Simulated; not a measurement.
# Sr2RhBi4, a composed functional: a self-consistent calculation at fixed positions

Program: an electronic-structure code (development build), plane waves with its own PAW datasets. The cell is a known structure type with other elements put in, at an estimated volume. It was generated, and needn't be a real material.

## Input

Lengths are in Å, energies in eV and positions fractional. Keys for the starting density, mixing and convergence are left out.

```yaml
crystal:
  lattice:
    - [0.0, 4.7074667, 0.0]
    - [4.7074667, 0.0, 0.0]
    - [2.35373385, 2.35373385, -7.76663668]
  atoms:
    - { symbol: Sr, position: [0.356, 0.356, 0.288] }
    - { symbol: Sr, position: [0.644, 0.644, 0.712] }
    - { symbol: Rh, position: [0.0, 0.0, 0.0] }
    - { symbol: Bi, position: [0.5, 0.0, 0.0] }
    - { symbol: Bi, position: [0.0, 0.5, 0.0] }
    - { symbol: Bi, position: [0.157, 0.157, 0.686] }
    - { symbol: Bi, position: [0.843, 0.843, 0.314] }
kpoints:
  mp_grid: { grid: [4, 4, 3], shift: [0.5, 0.5, 0.5] }
magnetization:
  spin_polarized: false
scf:
  occupations: { method: fermi_dirac, width: 0.0188 }
  lower_state_search: "off"
hamiltonian:
  pseudopotentials: { kind: paw }
  xc: { exchange: r2scan, correlation: pbe }
basis:
  ecutwfc: 500
```

## Result

- Free energy: -63158.2301 eV per cell, -9022.6043 eV per atom (its zero depends on the PAW datasets)
- Energy extrapolated to zero smearing: -63158.2276 eV per cell
- Valence electrons: 97
- k-points at the start of the run: 16
- Spin: not polarised

Electrons near each atom are the smooth valence density's integral over a sphere (radii in Å: Sr 1.40, Rh 1.40, Bi 1.40). The spheres may overlap, only waves up to 11 Å⁻¹ are summed, and the values aren't ionic charges.

| Atom | Electrons |
|---|---|
| Sr 1 | 8.17 |
| Sr 2 | 8.17 |
| Rh 3 | 17.67 |
| Bi 4 | 13.36 |
| Bi 5 | 13.36 |
| Bi 6 | 13.14 |
| Bi 7 | 13.14 |

Long-wave Fourier components of the smooth valence density, as its integral over the cell times exp(-iG·r), in electrons:

| h k l | d, Å | Re | Im |
|---|---|---|---|
| 0 0 1 | 7.767 | 28.0 | 0.00 |
| 0 1 0 | 4.505 | 17.6 | 0.00 |
| 1 0 0 | 4.505 | 17.6 | 0.00 |
| 1 0 1 | 4.505 | 17.6 | 0.00 |
| 0 1 1 | 4.505 | 17.6 | 0.00 |
| 0 0 2 | 3.883 | 8.34 | 0.00 |
| 0 1 2 | 3.483 | 3.78 | 0.00 |
| 0 1 -1 | 3.483 | 3.78 | 0.00 |
| 1 0 2 | 3.483 | 3.78 | 0.00 |
| 1 0 -1 | 3.483 | 3.78 | 0.00 |
| 1 -1 0 | 3.329 | 22.0 | 0.00 |
| 1 1 1 | 3.329 | 22.1 | 0.00 |
| 1 1 0 | 3.059 | -13.6 | 0.00 |
| 1 1 2 | 3.059 | -13.6 | 0.00 |

This state isn't known to be the ground state.
